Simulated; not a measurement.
# BrNC7H4, r2SCAN: a self-consistent calculation at fixed positions

Program: an electronic-structure code (development build), plane waves with its own PAW datasets. The cell is a slab in vacuum. It was generated, and needn't be a real material.

## Input

Lengths are in Å, energies in eV and positions fractional. Keys for the starting density, mixing and convergence are left out.

```yaml
crystal:
  lattice:
    - [4.153575, 0.0, 0.0]
    - [0.329526, -6.319637, 0.0]
    - [0.0, 0.0, 16.700729]
  atoms:
    - { symbol: Br, position: [0.565537, 0.136079, 0.186735] }
    - { symbol: "N", position: [0.771196, 0.471034, 0.317449] }
    - { symbol: C, position: [0.042257, 0.667239, 0.015827] }
    - { symbol: C, position: [0.140729, 0.933995, 0.377608] }
    - { symbol: C, position: [0.128952, 0.616231, 0.094389] }
    - { symbol: H, position: [0.067453, 0.994517, 0.313252] }
    - { symbol: H, position: [0.043137, 0.453399, 0.114498] }
    - { symbol: C, position: [0.303224, 0.016975, 0.032129] }
    - { symbol: C, position: [0.291857, 0.756431, 0.147099] }
    - { symbol: H, position: [0.366108, 0.173249, 0.012878] }
    - { symbol: H, position: [0.351744, 0.68557, 0.212422] }
    - { symbol: C, position: [0.367652, 0.940122, 0.109251] }
    - { symbol: C, position: [0.925051, 0.603273, 0.356813] }
kpoints:
  mp_grid: { grid: [4, 3, 1], shift: [0.5, 0.5, 0.0] }
magnetization:
  spin_polarized: false
scf:
  occupations: { method: fermi_dirac }
  lower_state_search: "off"
hamiltonian:
  pseudopotentials: { kind: paw }
  xc: r2scan
basis:
  ecutwfc: 500
```

## Result

- Free energy: -4985.1003 eV per cell, -383.4693 eV per atom (its zero depends on the PAW datasets)
- Energy extrapolated to zero smearing: -4985.0564 eV per cell
- Valence electrons: 44
- k-points at the start of the run: 6
- Spin: not polarised

Electrons near each atom are the smooth valence density's integral over a sphere (radii in Å: Br 1.40, N 1.02, C 1.06, H 0.66). The spheres may overlap, only waves up to 11 Å⁻¹ are summed, and the values aren't ionic charges.

| Atom | Electrons |
|---|---|
| Br 1 | 6.13 |
| N 2 | 4.99 |
| C 3 | 3.56 |
| C 4 | 3.11 |
| C 5 | 4.58 |
| H 6 | 0.79 |
| H 7 | 0.77 |
| C 8 | 4.01 |
| C 9 | 4.43 |
| H 10 | 0.85 |
| H 11 | 0.72 |
| C 12 | 4.49 |
| C 13 | 4.03 |

Long-wave Fourier components of the smooth valence density, as its integral over the cell times exp(-iG·r), in electrons:

| h k l | d, Å | Re | Im |
|---|---|---|---|
| 0 0 1 | 16.701 | 13.3 | -28.0 |
| 0 0 2 | 8.350 | -0.48 | -7.11 |
| 0 1 0 | 6.320 | 2.09 | 7.93 |
| 0 1 1 | 5.911 | 7.61 | 2.96 |
| 0 1 -1 | 5.911 | 0.87 | 3.68 |
| 0 0 3 | 5.567 | 5.54 | -10.7 |
| 0 1 2 | 5.039 | 3.53 | -1.48 |
| 0 1 -2 | 5.039 | 1.02 | 9.90 |
| 0 1 3 | 4.177 | 1.37 | 0.36 |
| 0 1 -3 | 4.177 | -11.9 | 4.34 |
| 0 0 4 | 4.175 | -8.13 | -6.01 |
| 1 0 0 | 4.148 | 2.59 | -7.43 |
| 1 0 1 | 4.026 | -4.83 | -9.38 |
| 1 0 -1 | 4.026 | -1.55 | -9.29 |

This state isn't known to be the ground state.
